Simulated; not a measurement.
# CdV3, PBE: a self-consistent calculation at fixed positions

Program: an electronic-structure code (development build), plane waves with its own PAW datasets. The cell matches entry 1524556 of the Crystallography Open Database, at 0.987 times its volume per atom.

## Input

Lengths are in Å, energies in eV and positions fractional. Keys for the starting density, mixing and convergence are left out.

```yaml
crystal:
  lattice:
    - [4.921399, 0.0, 0.0]
    - [0.0, 4.921399, 0.0]
    - [0.0, 0.0, 4.921399]
  atoms:
    - { symbol: Cd, position: [0.0, 0.0, 0.0] }
    - { symbol: V, position: [0.5, 0.0, 0.5] }
    - { symbol: V, position: [0.0, 0.5, 0.5] }
    - { symbol: V, position: [0.5, 0.5, 0.0] }
kpoints:
  mp_grid: { grid: [4, 4, 4], shift: [0.0, 0.0, 0.0] }
magnetization:
  spin_polarized: false
scf:
  occupations: { method: fermi_dirac }
  lower_state_search: "off"
hamiltonian:
  pseudopotentials: { kind: paw }
  xc: pbe
basis:
  ecutwfc: 420
```

## Result

- Free energy: -16982.9002 eV per cell, -4245.7251 eV per atom (its zero depends on the PAW datasets)
- Energy extrapolated to zero smearing: -16982.6764 eV per cell
- Valence electrons: 59
- k-points at the start of the run: 10
- Spin: not polarised

Electrons near each atom are the smooth valence density's integral over a sphere (radii in Å: Cd 1.40, V 1.40). The spheres may overlap, only waves up to 11 Å⁻¹ are summed, and the values aren't ionic charges.

| Atom | Electrons |
|---|---|
| Cd 1 | 18.54 |
| V 2 | 11.41 |
| V 3 | 11.41 |
| V 4 | 11.41 |

Long-wave Fourier components of the smooth valence density, as its integral over the cell times exp(-iG·r), in electrons:

| h k l | d, Å | Re | Im |
|---|---|---|---|
| 0 0 1 | 4.921 | 6.27 | 0.00 |
| 0 1 0 | 4.921 | 6.27 | 0.00 |
| 1 0 0 | 4.921 | 6.27 | 0.00 |
| 0 1 1 | 3.480 | 5.70 | 0.00 |
| 0 1 -1 | 3.480 | 5.70 | 0.00 |
| 1 0 1 | 3.480 | 5.70 | 0.00 |
| 1 0 -1 | 3.480 | 5.70 | 0.00 |
| 1 1 0 | 3.480 | 5.70 | 0.00 |
| 1 -1 0 | 3.480 | 5.70 | 0.00 |
| 1 1 1 | 2.841 | 36.5 | 0.00 |
| 1 1 -1 | 2.841 | 36.5 | 0.00 |
| 1 -1 1 | 2.841 | 36.5 | 0.00 |
| 1 -1 -1 | 2.841 | 36.5 | 0.00 |
| 0 0 2 | 2.461 | 32.6 | 0.00 |

This state isn't known to be the ground state.
